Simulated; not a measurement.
# Nd2Sc2N4, PBE: a self-consistent calculation at fixed positions

Program: an electronic-structure code (development build), plane waves with its own PAW datasets. The cell is a known structure type with other elements put in, then strained and with its atoms displaced. It was generated, and needn't be a real material.

## Input

Lengths are in Å, energies in eV and positions fractional. Keys for the starting density, mixing and convergence are left out.

```yaml
crystal:
  lattice:
    - [4.142754, -0.061096, 0.107835]
    - [-0.056077, 3.83364, -0.061208]
    - [0.206606, -0.127768, 7.7669]
  atoms:
    - { symbol: Nd, position: [0.244071, 0.736913, 0.843094] }
    - { symbol: Nd, position: [0.752128, 0.258878, 0.147614] }
    - { symbol: Sc, position: [0.242764, 0.728778, 0.419208] }
    - { symbol: Sc, position: [0.734141, 0.260086, 0.581403] }
    - { symbol: "N", position: [0.266782, 0.234662, 0.520803] }
    - { symbol: "N", position: [0.733199, 0.764992, 0.482566] }
    - { symbol: "N", position: [0.272809, 0.750477, 0.166823] }
    - { symbol: "N", position: [0.749684, 0.242004, 0.838238] }
kpoints:
  mp_grid: { grid: [4, 5, 3], shift: [0.5, 0.5, 0.0] }
magnetization:
  spin_polarized: false
scf:
  occupations: { method: fermi_dirac }
  lower_state_search: "off"
hamiltonian:
  pseudopotentials: { kind: paw }
  xc: pbe
basis:
  ecutwfc: 420
```

## Result

- Free energy: -20476.1857 eV per cell, -2559.5232 eV per atom (its zero depends on the PAW datasets)
- Energy extrapolated to zero smearing: -20475.5926 eV per cell
- Valence electrons: 70
- k-points at the start of the run: 30
- Spin: not polarised

Electrons near each atom are the smooth valence density's integral over a sphere (radii in Å: Nd 1.40, Sc 1.40, N 1.02). The spheres may overlap, only waves up to 11 Å⁻¹ are summed, and the values aren't ionic charges.

| Atom | Electrons |
|---|---|
| Nd 1 | 11.45 |
| Nd 2 | 11.47 |
| Sc 3 | 10.51 |
| Sc 4 | 10.54 |
| N 5 | 4.92 |
| N 6 | 4.91 |
| N 7 | 4.75 |
| N 8 | 4.75 |

Long-wave Fourier components of the smooth valence density, as its integral over the cell times exp(-iG·r), in electrons:

| h k l | d, Å | Re | Im |
|---|---|---|---|
| 0 0 1 | 7.756 | -7.95 | 0.46 |
| 1 0 0 | 4.137 | -1.51 | 0.01 |
| 0 0 2 | 3.878 | 6.63 | -0.42 |
| 0 1 0 | 3.831 | -1.66 | -0.06 |
| 1 0 1 | 3.732 | 1.32 | 0.70 |
| 1 0 -1 | 3.574 | 1.10 | 0.41 |
| 0 1 -1 | 3.478 | -2.06 | -0.69 |
| 0 1 1 | 3.393 | 2.10 | -0.23 |
| 1 0 2 | 2.906 | 14.0 | 2.19 |
| 1 -1 0 | 2.851 | -24.5 | 0.19 |
| 1 1 0 | 2.772 | 23.5 | 1.26 |
| 0 1 -2 | 2.769 | 17.2 | -0.43 |
| 1 0 -2 | 2.759 | -14.6 | -0.47 |
| 1 -1 1 | 2.729 | -5.35 | 0.60 |

This state isn't known to be the ground state.
